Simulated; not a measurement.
# Ir2Sb4, a composed functional: a self-consistent calculation at fixed positions

Program: an electronic-structure code (development build), plane waves with its own PAW datasets. The cell is a known structure type with other elements put in, at an estimated volume. It was generated, and needn't be a real material.

## Input

Lengths are in Å, energies in eV and positions fractional. Keys for the starting density, mixing and convergence are left out.

```yaml
crystal:
  lattice:
    - [5.882715, 0.0, 0.0]
    - [0.0, 6.773245, 0.0]
    - [0.0, 0.0, 3.30057]
  atoms:
    - { symbol: Ir, position: [0.0, 0.0, 0.0], spin: 1.0 }
    - { symbol: Ir, position: [0.5, 0.5, 0.5], spin: 1.0 }
    - { symbol: Sb, position: [0.1617, 0.3727, 0.0] }
    - { symbol: Sb, position: [0.8383, 0.6273, 0.0] }
    - { symbol: Sb, position: [0.6617, 0.1273, 0.5] }
    - { symbol: Sb, position: [0.3383, 0.8727, 0.5] }
kpoints:
  mp_grid: { grid: [2, 2, 3], shift: [0, 0, 0] }
magnetization:
  spin_polarized: true
scf:
  occupations: { method: fermi_dirac }
hamiltonian:
  pseudopotentials: { kind: paw }
  xc:
    exchange: pbe
    correlation: pbe
    exx: { coeff: 0.165, omega: 0.31 }
basis:
  ecutwfc: 420
```

## Result

The hybrid ran on the mesh above. Its free energy and density were then corrected to a 3×3×5 mesh, by adding the change that a PBE run showed between the two meshes.

- Free energy: -49822.9548 eV per cell, -8303.8258 eV per atom (its zero depends on the PAW datasets)
- Valence electrons: 94
- k-points at the start of the run: 8
- Spin: collinear, with every site's spin moment under 0.01 μB

Electrons near each atom are the smooth valence density's integral over a sphere (radii in Å: Ir 1.40, Sb 1.40). The spheres may overlap, only waves up to 11 Å⁻¹ are summed, and the values aren't ionic charges.

| Atom | Electrons |
|---|---|
| Ir 1 | 16.02 |
| Ir 2 | 16.02 |
| Sb 3 | 13.26 |
| Sb 4 | 13.26 |
| Sb 5 | 13.26 |
| Sb 6 | 13.26 |

Long-wave Fourier components of the smooth valence density, as the integral over the cell of the density times exp(-iG·r), in electrons:

| h k l | d, Å | Re | Im |
|---|---|---|---|
| 1 1 0 | 4.441 | 9.75 | 0.00 |
| 1 -1 0 | 4.441 | 9.75 | 0.00 |
| 0 2 0 | 3.387 | 21.1 | 0.00 |
| 0 1 1 | 2.967 | -4.77 | 0.00 |
| 0 1 -1 | 2.967 | -4.77 | 0.00 |
| 2 0 0 | 2.941 | 4.09 | 0.00 |
| 1 2 0 | 2.935 | 29.4 | 0.00 |
| 1 -2 0 | 2.935 | -29.4 | 0.00 |
| 1 0 1 | 2.878 | 37.2 | 0.00 |
| 1 0 -1 | 2.878 | 37.2 | 0.00 |
| 2 1 0 | 2.698 | -20.8 | 0.00 |
| 2 -1 0 | 2.698 | 20.8 | 0.00 |
| 1 1 1 | 2.649 | -19.3 | 0.00 |
| 1 1 -1 | 2.649 | -19.3 | 0.00 |

This state isn't known to be the ground state.
